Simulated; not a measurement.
# H8Ru2Rh4, PBE: a self-consistent calculation at fixed positions

Program: an electronic-structure code (development build), plane waves with its own PAW datasets. The cell is a known structure type with other elements put in, then strained and with its atoms displaced. It was generated, and needn't be a real material.

## Input

Lengths are in Å, energies in eV and positions fractional. Keys for the starting density, mixing and convergence are left out.

```yaml
crystal:
  lattice:
    - [3.419351, 4.157219, 0.064714]
    - [3.31279, -4.068469, 0.042498]
    - [-0.073822, -0.01274, -4.397089]
  atoms:
    - { symbol: H, position: [0.271519, 0.727249, 0.520254] }
    - { symbol: H, position: [0.745768, 0.282115, 0.003471] }
    - { symbol: H, position: [0.73081, 0.27397, 0.487929] }
    - { symbol: H, position: [0.257855, 0.716094, 0.955247] }
    - { symbol: Ru, position: [0.15581, 0.884725, 0.736291] }
    - { symbol: Ru, position: [0.863927, 0.129725, 0.262767] }
    - { symbol: H, position: [0.887269, 0.660006, 0.744081] }
    - { symbol: H, position: [0.117468, 0.350679, 0.259295] }
    - { symbol: H, position: [0.670151, 0.90591, 0.257262] }
    - { symbol: H, position: [0.340661, 0.127566, 0.778667] }
    - { symbol: Rh, position: [0.645606, 0.93446, 0.779799] }
    - { symbol: Rh, position: [0.350734, 0.086211, 0.258829] }
    - { symbol: Rh, position: [0.938149, 0.657117, 0.228576] }
    - { symbol: Rh, position: [0.080193, 0.359131, 0.764387] }
kpoints:
  mp_grid: { grid: [4, 4, 4], shift: [0.0, 0.0, 0.5] }
magnetization:
  spin_polarized: false
scf:
  occupations: { method: fermi_dirac }
  lower_state_search: "off"
hamiltonian:
  pseudopotentials: { kind: paw }
  xc: pbe
basis:
  ecutwfc: 420
```

## Result

- Free energy: -37489.2404 eV per cell, -2677.8029 eV per atom (its zero depends on the PAW datasets)
- Energy extrapolated to zero smearing: -37489.0714 eV per cell
- Valence electrons: 108
- k-points at the start of the run: 32
- Spin: not polarised

Electrons near each atom are the smooth valence density's integral over a sphere (radii in Å: H 0.66, Ru 1.40, Rh 1.40). The spheres may overlap, only waves up to 11 Å⁻¹ are summed, and the values aren't ionic charges.

| Atom | Electrons |
|---|---|
| H 1 | 0.79 |
| H 2 | 0.71 |
| H 3 | 0.76 |
| H 4 | 0.79 |
| Ru 5 | 16.33 |
| Ru 6 | 16.28 |
| H 7 | 0.68 |
| H 8 | 0.72 |
| H 9 | 0.88 |
| H 10 | 0.83 |
| Rh 11 | 16.29 |
| Rh 12 | 16.29 |
| Rh 13 | 16.29 |
| Rh 14 | 16.32 |

Long-wave Fourier components of the smooth valence density, as its integral over the cell times exp(-iG·r), in electrons:

| h k l | d, Å | Re | Im |
|---|---|---|---|
| 1 0 0 | 5.275 | 25.0 | -2.70 |
| 0 1 0 | 5.142 | 27.2 | -1.74 |
| 0 0 1 | 4.395 | 2.74 | 0.07 |
| 1 -1 0 | 4.112 | -14.7 | -0.19 |
| 1 0 -1 | 3.425 | -8.64 | 4.10 |
| 0 1 -1 | 3.378 | 5.91 | 1.52 |
| 1 1 0 | 3.364 | -20.3 | 1.32 |
| 1 0 1 | 3.330 | 9.20 | 0.62 |
| 0 1 1 | 3.306 | -8.43 | 1.68 |
| 1 -1 -1 | 3.010 | 19.5 | 3.86 |
| 1 -1 1 | 2.995 | -20.8 | 0.13 |
| 1 1 -1 | 2.714 | -7.82 | 2.21 |
| 2 0 0 | 2.637 | -0.65 | -0.87 |
| 1 1 1 | 2.630 | -1.15 | 1.02 |

This state isn't known to be the ground state.
